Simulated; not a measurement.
# H8Na2Ga2CsF6Bi, PBE: a self-consistent calculation at fixed positions

Program: an electronic-structure code (development build), plane waves with its own PAW datasets. The cell is a stack of two films. It was generated, and needn't be a real material.

## Input

Lengths are in Å, energies in eV and positions fractional. Keys for the starting density, mixing and convergence are left out.

```yaml
crystal:
  lattice:
    - [7.35798, -0.018566, 0.07398]
    - [-0.012541, 4.849983, -0.18102]
    - [0.088406, -0.320254, 8.680144]
  atoms:
    - { symbol: H, position: [0.807286, 0.379222, 0.443711] }
    - { symbol: H, position: [0.294672, 0.006619, 0.253024] }
    - { symbol: H, position: [0.285221, 0.388693, 0.430784] }
    - { symbol: H, position: [0.779745, 0.961325, 0.281948] }
    - { symbol: H, position: [0.612414, 0.804832, 0.016863] }
    - { symbol: H, position: [0.124797, 0.489766, 0.199586] }
    - { symbol: H, position: [0.458505, 0.448638, 0.216965] }
    - { symbol: H, position: [0.964996, 0.82643, 0.016937] }
    - { symbol: Na, position: [0.792886, 0.509318, 0.199369] }
    - { symbol: Na, position: [0.288612, 0.788625, 0.062872] }
    - { symbol: Ga, position: [0.79696, 0.051232, 0.417193] }
    - { symbol: Ga, position: [0.29952, 0.318908, 0.269888] }
    - { symbol: Cs, position: [0.488306, 0.94097, 0.780817] }
    - { symbol: F, position: [0.028025, 0.57273, 0.566585] }
    - { symbol: F, position: [0.781699, 0.202503, 0.703822] }
    - { symbol: F, position: [0.129236, 0.153188, 0.744539] }
    - { symbol: F, position: [0.433153, 0.369342, 0.549944] }
    - { symbol: F, position: [0.190104, 0.596839, 0.871563] }
    - { symbol: F, position: [0.832068, 0.688051, 0.84342] }
    - { symbol: Bi, position: [0.995263, 0.430105, 0.777813] }
kpoints:
  mp_grid: { grid: [3, 4, 2], shift: [0.5, 0.0, 0.5] }
magnetization:
  spin_polarized: false
scf:
  occupations: { method: fermi_dirac }
  lower_state_search: "off"
hamiltonian:
  pseudopotentials: { kind: paw }
  xc: pbe
basis:
  ecutwfc: 420
```

## Result

- Free energy: -33569.0940 eV per cell, -1678.4547 eV per atom (its zero depends on the PAW datasets)
- Energy extrapolated to zero smearing: -33568.9682 eV per cell
- Valence electrons: 118
- k-points at the start of the run: 12
- Spin: not polarised

Electrons near each atom are the smooth valence density's integral over a sphere (radii in Å: H 0.66, Na 1.40, Ga 1.40, Cs 1.40, F 0.96, Bi 1.40). The spheres may overlap, only waves up to 11 Å⁻¹ are summed, and the values aren't ionic charges.

| Atom | Electrons |
|---|---|
| H 1 | 0.67 |
| H 2 | 0.73 |
| H 3 | 0.72 |
| H 4 | 0.91 |
| H 5 | 0.58 |
| H 6 | 0.65 |
| H 7 | 0.77 |
| H 8 | 0.53 |
| Na 9 | 8.21 |
| Na 10 | 8.56 |
| Ga 11 | 12.29 |
| Ga 12 | 12.93 |
| Cs 13 | 6.74 |
| F 14 | 6.70 |
| F 15 | 6.74 |
| F 16 | 6.98 |
| F 17 | 6.60 |
| F 18 | 6.88 |
| F 19 | 6.83 |
| Bi 20 | 14.70 |

Long-wave Fourier components of the smooth valence density, as its integral over the cell times exp(-iG·r), in electrons:

| h k l | d, Å | Re | Im |
|---|---|---|---|
| 0 0 1 | 8.661 | -3.82 | 15.3 |
| 1 0 0 | 7.357 | 17.8 | -3.05 |
| 1 0 1 | 5.663 | -2.27 | 5.80 |
| 1 0 -1 | 5.553 | 2.60 | -28.6 |
| 0 1 0 | 4.840 | -17.8 | -11.4 |
| 0 1 -1 | 4.365 | -2.21 | 25.0 |
| 0 0 2 | 4.330 | -25.3 | 7.24 |
| 0 1 1 | 4.098 | -6.24 | 20.1 |
| 1 -1 0 | 4.051 | -12.3 | 8.83 |
| 1 1 0 | 4.036 | -14.2 | 10.7 |
| 1 -1 1 | 3.777 | -15.2 | -26.3 |
| 1 0 2 | 3.765 | -15.1 | 6.54 |
| 1 1 -1 | 3.732 | -10.5 | -9.61 |
| 1 0 -2 | 3.700 | -3.67 | -6.26 |

This state isn't known to be the ground state.
